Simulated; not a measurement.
# Te2K2, LDA with spin-orbit coupling: a self-consistent calculation at fixed positions

Program: an electronic-structure code (development build), plane waves with its own PAW datasets. The cell is a known structure type with other elements put in, at an estimated volume. It was generated, and needn't be a real material.

## Input

Lengths are in Å, energies in eV and positions fractional. Keys for the starting density, mixing and convergence are left out.

```yaml
crystal:
  lattice:
    - [4.362632, 0.0, 0.0]
    - [-2.181316, 3.778151, 0.0]
    - [0.0, 0.0, 7.270676]
  atoms:
    - { symbol: Te, position: [0.3333, 0.6667, 0.25] }
    - { symbol: Te, position: [0.6666, 0.3333, 0.75] }
    - { symbol: K, position: [0.0, 0.0, 0.0] }
    - { symbol: K, position: [0.0, 0.0, 0.5] }
kpoints:
  mp_grid: { grid: [5, 5, 3], shift: [0.0, 0.0, 0.0] }
magnetization:
  noncollinear: true
  spin_orbit: true
scf:
  occupations: { method: fermi_dirac }
hamiltonian:
  pseudopotentials: { kind: paw_fr }
  xc: lda
basis:
  ecutwfc: 420
```

## Result

- Free energy: -16653.1043 eV per cell, -4163.2761 eV per atom (its zero depends on the PAW datasets)
- Energy extrapolated to zero smearing: -16653.0115 eV per cell
- Valence electrons: 50
- k-points at the start of the run: 18
- Spin: spinor wavefunctions, with every site's spin moment under 0.01 μB

Electrons near each atom are the smooth valence density's integral over a sphere (radii in Å: Te 1.40, K 1.40). The spheres may overlap, only waves up to 11 Å⁻¹ are summed, and the values aren't ionic charges.

| Atom | Electrons |
|---|---|
| Te 1 | 14.14 |
| Te 2 | 14.14 |
| K 3 | 8.00 |
| K 4 | 8.00 |

Long-wave Fourier components of the smooth valence density, as its integral over the cell times exp(-iG·r), in electrons:

| h k l | d, Å | Re | Im |
|---|---|---|---|
| 0 1 0 | 3.778 | 0.81 | 0.00 |
| 1 0 0 | 3.778 | 0.80 | 0.00 |
| 1 -1 0 | 3.778 | 0.80 | 0.00 |
| 0 0 2 | 3.635 | -10.1 | 0.00 |
| 0 1 1 | 3.353 | 17.8 | 0.00 |
| 0 1 -1 | 3.353 | -17.8 | 0.00 |
| 1 0 1 | 3.353 | -17.8 | -0.01 |
| 1 0 -1 | 3.353 | 17.8 | 0.01 |
| 1 -1 1 | 3.353 | 17.8 | 0.01 |
| 1 -1 -1 | 3.353 | -17.8 | -0.01 |
| 0 1 2 | 2.620 | 17.0 | 0.00 |
| 0 1 -2 | 2.620 | 17.0 | 0.00 |
| 1 0 2 | 2.620 | 17.0 | 0.00 |
| 1 0 -2 | 2.620 | 17.0 | 0.00 |

This state isn't known to be the ground state.
